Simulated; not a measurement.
# Pt4Sr2Cd8, a composed functional: a self-consistent calculation at fixed positions

Program: an electronic-structure code (development build), plane waves with its own PAW datasets. The cell is a slab in vacuum. It was generated, and needn't be a real material.

## Input

Lengths are in Å, energies in eV and positions fractional. Keys for the starting density, mixing and convergence are left out.

```yaml
crystal:
  lattice:
    - [8.303981, 0.0, 0.0]
    - [0.103534, -8.372921, 0.0]
    - [0.0, 0.0, 16.616111]
  atoms:
    - { symbol: Pt, position: [0.270398, 0.284037, 0.056785] }
    - { symbol: Pt, position: [0.802634, 0.17587, 0.188917] }
    - { symbol: Pt, position: [0.745545, 0.746363, 0.06498] }
    - { symbol: Pt, position: [0.20391, 0.789259, 0.202916] }
    - { symbol: Sr, position: [0.994079, 0.986658, 0.099131] }
    - { symbol: Sr, position: [0.508295, 0.502076, 0.18928] }
    - { symbol: Cd, position: [0.411615, 0.849651, 0.085316] }
    - { symbol: Cd, position: [0.317986, 0.064294, 0.200399] }
    - { symbol: Cd, position: [0.56576, 0.161019, 0.059788] }
    - { symbol: Cd, position: [0.650351, 0.899072, 0.185843] }
    - { symbol: Cd, position: [0.089868, 0.322095, 0.20394] }
    - { symbol: Cd, position: [0.14095, 0.591414, 0.069246] }
    - { symbol: Cd, position: [0.918183, 0.680547, 0.195324] }
    - { symbol: Cd, position: [0.829767, 0.44804, 0.05493] }
kpoints:
  mp_grid: { grid: [2, 2, 1], shift: [0.0, 0.5, 0.0] }
magnetization:
  spin_polarized: false
scf:
  occupations: { method: fermi_dirac }
  lower_state_search: "off"
hamiltonian:
  pseudopotentials: { kind: paw }
  xc:
    exchange: { pbe: { weight: 1.0, kappa: 1.066, mu: 0.2397 } }
    correlation: { pbe: { weight: 1.0, beta: 0.0364 } }
basis:
  ecutwfc: 420
```

## Result

- Free energy: -123806.0321 eV per cell, -8843.2880 eV per atom (its zero depends on the PAW datasets)
- Energy extrapolated to zero smearing: -123805.9847 eV per cell
- Valence electrons: 252
- k-points at the start of the run: 2
- Spin: not polarised

Electrons near each atom are the smooth valence density's integral over a sphere (radii in Å: Pt 1.40, Sr 1.40, Cd 1.40). The spheres may overlap, only waves up to 11 Å⁻¹ are summed, and the values aren't ionic charges.

| Atom | Electrons |
|---|---|
| Pt 1 | 16.84 |
| Pt 2 | 16.95 |
| Pt 3 | 17.04 |
| Pt 4 | 17.06 |
| Sr 5 | 8.20 |
| Sr 6 | 7.94 |
| Cd 7 | 18.85 |
| Cd 8 | 18.86 |
| Cd 9 | 18.72 |
| Cd 10 | 18.97 |
| Cd 11 | 18.72 |
| Cd 12 | 18.75 |
| Cd 13 | 18.89 |
| Cd 14 | 18.73 |

Long-wave Fourier components of the smooth valence density, as its integral over the cell times exp(-iG·r), in electrons:

| h k l | d, Å | Re | Im |
|---|---|---|---|
| 0 0 1 | 16.616 | 154 | -168 |
| 0 1 0 | 8.373 | 11.5 | 9.85 |
| 0 0 2 | 8.308 | -14.5 | -161 |
| 1 0 0 | 8.303 | 9.01 | -2.44 |
| 0 1 1 | 7.477 | 8.06 | -13.7 |
| 0 1 -1 | 7.477 | -12.4 | 22.8 |
| 1 0 1 | 7.428 | -7.65 | -9.34 |
| 1 0 -1 | 7.428 | 2.73 | 15.8 |
| 1 1 0 | 5.933 | -52.5 | 2.25 |
| 0 1 2 | 5.897 | -13.0 | -17.1 |
| 0 1 -2 | 5.897 | -36.8 | 4.62 |
| 1 0 2 | 5.873 | -17.0 | 6.50 |
| 1 0 -2 | 5.873 | -19.2 | 11.1 |
| 1 -1 0 | 5.860 | -35.7 | -5.82 |

This state isn't known to be the ground state.
